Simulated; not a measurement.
# Hf2O8Ge2, revPBE with spin-orbit coupling: a self-consistent calculation at fixed positions

Program: an electronic-structure code (development build), plane waves with its own PAW datasets. The cell is a known structure type with other elements put in, at an estimated volume. It was generated, and needn't be a real material.

## Input

Lengths are in Å, energies in eV and positions fractional. Keys for the starting density, mixing and convergence are left out.

```yaml
crystal:
  lattice:
    - [0.0, 4.984994, 0.0]
    - [4.984994, 0.0, 0.0]
    - [2.492497, 2.492497, -5.403996]
  atoms:
    - { symbol: Hf, position: [0.5, 0.5, 0.0] }
    - { symbol: Hf, position: [0.25, 0.75, 0.5] }
    - { symbol: O, position: [0.2548, 0.3486, 0.8356] }
    - { symbol: O, position: [0.0986, 0.1596, 0.3356] }
    - { symbol: O, position: [0.9096, 0.8158, 0.8356] }
    - { symbol: O, position: [0.5658, 0.5048, 0.3356] }
    - { symbol: O, position: [0.4952, 0.9014, 0.6644] }
    - { symbol: O, position: [0.6514, 0.0904, 0.1644] }
    - { symbol: O, position: [0.8404, 0.4342, 0.6644] }
    - { symbol: O, position: [0.1842, 0.7452, 0.1644] }
    - { symbol: Ge, position: [0.0, 0.0, 0.0] }
    - { symbol: Ge, position: [0.75, 0.25, 0.5] }
kpoints:
  mp_grid: { grid: [4, 4, 4], shift: [0.0, 0.0, 0.5] }
magnetization:
  noncollinear: true
  spin_orbit: true
scf:
  occupations: { method: fermi_dirac }
hamiltonian:
  pseudopotentials: { kind: paw_fr }
  xc: revpbe
basis:
  ecutwfc: 420
```

## Result

- Free energy: -44655.6247 eV per cell, -3721.3021 eV per atom (its zero depends on the PAW datasets)
- Energy extrapolated to zero smearing: -44655.6247 eV per cell
- Valence electrons: 128
- k-points at the start of the run: 12
- Spin: spinor wavefunctions, with every site's spin moment under 0.01 μB

Electrons near each atom are the smooth valence density's integral over a sphere (radii in Å: Hf 1.40, O 0.95, Ge 1.40). The spheres may overlap, only waves up to 11 Å⁻¹ are summed, and the values aren't ionic charges.

| Atom | Electrons |
|---|---|
| Hf 1 | 23.88 |
| Hf 2 | 23.88 |
| O 3 | 5.77 |
| O 4 | 5.77 |
| O 5 | 5.77 |
| O 6 | 5.77 |
| O 7 | 5.77 |
| O 8 | 5.77 |
| O 9 | 5.77 |
| O 10 | 5.77 |
| Ge 11 | 14.32 |
| Ge 12 | 14.32 |

Long-wave Fourier components of the smooth valence density, as its integral over the cell times exp(-iG·r), in electrons:

| h k l | d, Å | Re | Im |
|---|---|---|---|
| 0 1 0 | 4.527 | -9.35 | 9.35 |
| 0 1 1 | 4.527 | -9.35 | -9.35 |
| 1 0 0 | 4.527 | -9.35 | -9.35 |
| 1 0 1 | 4.527 | -9.35 | 9.35 |
| 1 1 0 | 2.952 | 52.0 | 0.00 |
| 1 1 2 | 2.952 | 52.0 | 0.00 |
| 1 -1 1 | 2.952 | 52.0 | 0.00 |
| 1 -1 -1 | 2.952 | 52.0 | 0.00 |
| 0 1 2 | 2.920 | -2.53 | 2.53 |
| 0 1 -1 | 2.920 | -2.53 | -2.53 |
| 1 0 2 | 2.920 | -2.53 | -2.53 |
| 1 0 -1 | 2.920 | -2.53 | 2.53 |
| 0 0 2 | 2.702 | 34.2 | 0.00 |
| 0 2 1 | 2.493 | 23.1 | 0.00 |

This state isn't known to be the ground state.
